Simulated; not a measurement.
# Hf2Ti2Si2O10, r2SCAN: a self-consistent calculation at fixed positions

Program: an electronic-structure code (development build), plane waves with its own PAW datasets. The cell is a known structure type with other elements put in, at an estimated volume. It was generated, and needn't be a real material.

## Input

Lengths are in Å, energies in eV and positions fractional. Keys for the starting density, mixing and convergence are left out.

```yaml
crystal:
  lattice:
    - [3.20021, 4.250858, 0.0]
    - [3.20021, -4.250858, 0.0]
    - [2.775749, 0.0, -6.296448]
  atoms:
    - { symbol: Hf, position: [0.1686, 0.8314, 0.25] }
    - { symbol: Hf, position: [0.8314, 0.1686, 0.75] }
    - { symbol: Ti, position: [0.5, 0.5, 0.0] }
    - { symbol: Ti, position: [0.5, 0.5, 0.5] }
    - { symbol: Si, position: [0.1827, 0.8173, 0.75] }
    - { symbol: Si, position: [0.8173, 0.1827, 0.25] }
    - { symbol: O, position: [0.5717, 0.4283, 0.75] }
    - { symbol: O, position: [0.4283, 0.5717, 0.25] }
    - { symbol: O, position: [0.2511, 0.1191, 0.5897] }
    - { symbol: O, position: [0.8809, 0.7489, 0.9103] }
    - { symbol: O, position: [0.7489, 0.8809, 0.4103] }
    - { symbol: O, position: [0.1191, 0.2511, 0.0897] }
    - { symbol: O, position: [0.3928, 0.8138, 0.8812] }
    - { symbol: O, position: [0.1862, 0.6072, 0.6188] }
    - { symbol: O, position: [0.6072, 0.1862, 0.1188] }
    - { symbol: O, position: [0.8138, 0.3928, 0.3812] }
kpoints:
  mp_grid: { grid: [4, 4, 3], shift: [0.0, 0.0, 0.0] }
magnetization:
  spin_polarized: false
scf:
  occupations: { method: fermi_dirac }
  lower_state_search: "off"
hamiltonian:
  pseudopotentials: { kind: paw }
  xc: r2scan
basis:
  ecutwfc: 500
```

## Result

- Free energy: -43456.7351 eV per cell, -2716.0459 eV per atom (its zero depends on the PAW datasets)
- Energy extrapolated to zero smearing: -43456.5840 eV per cell
- Valence electrons: 144
- k-points at the start of the run: 17
- Spin: not polarised

Electrons near each atom are the smooth valence density's integral over a sphere (radii in Å: Hf 1.40, Ti 1.40, Si 1.40, O 0.95). The spheres may overlap, only waves up to 11 Å⁻¹ are summed, and the values aren't ionic charges.

| Atom | Electrons |
|---|---|
| Hf 1 | 23.80 |
| Hf 2 | 23.80 |
| Ti 3 | 12.60 |
| Ti 4 | 12.60 |
| Si 5 | 7.87 |
| Si 6 | 7.87 |
| O 7 | 5.91 |
| O 8 | 5.91 |
| O 9 | 5.94 |
| O 10 | 5.94 |
| O 11 | 5.94 |
| O 12 | 5.94 |
| O 13 | 5.95 |
| O 14 | 5.95 |
| O 15 | 5.95 |
| O 16 | 5.95 |

Long-wave Fourier components of the smooth valence density, as its integral over the cell times exp(-iG·r), in electrons:

| h k l | d, Å | Re | Im |
|---|---|---|---|
| 0 1 0 | 4.823 | -2.20 | 0.00 |
| 1 0 0 | 4.823 | -2.20 | 0.00 |
| 0 1 1 | 4.646 | 27.4 | 0.00 |
| 1 0 1 | 4.646 | -27.4 | 0.00 |
| 1 -1 0 | 4.251 | -3.71 | 0.00 |
| 1 -1 1 | 3.523 | -21.2 | 0.00 |
| 1 -1 -1 | 3.523 | 21.2 | 0.00 |
| 0 1 -1 | 3.332 | -20.5 | 0.00 |
| 1 0 -1 | 3.332 | 20.5 | 0.00 |
| 0 1 2 | 3.160 | -39.2 | 0.00 |
| 1 0 2 | 3.160 | -39.2 | 0.00 |
| 0 0 2 | 3.148 | -23.0 | 0.00 |
| 1 1 0 | 2.928 | 51.6 | 0.00 |
| 1 1 2 | 2.773 | -28.6 | 0.00 |

This state isn't known to be the ground state.
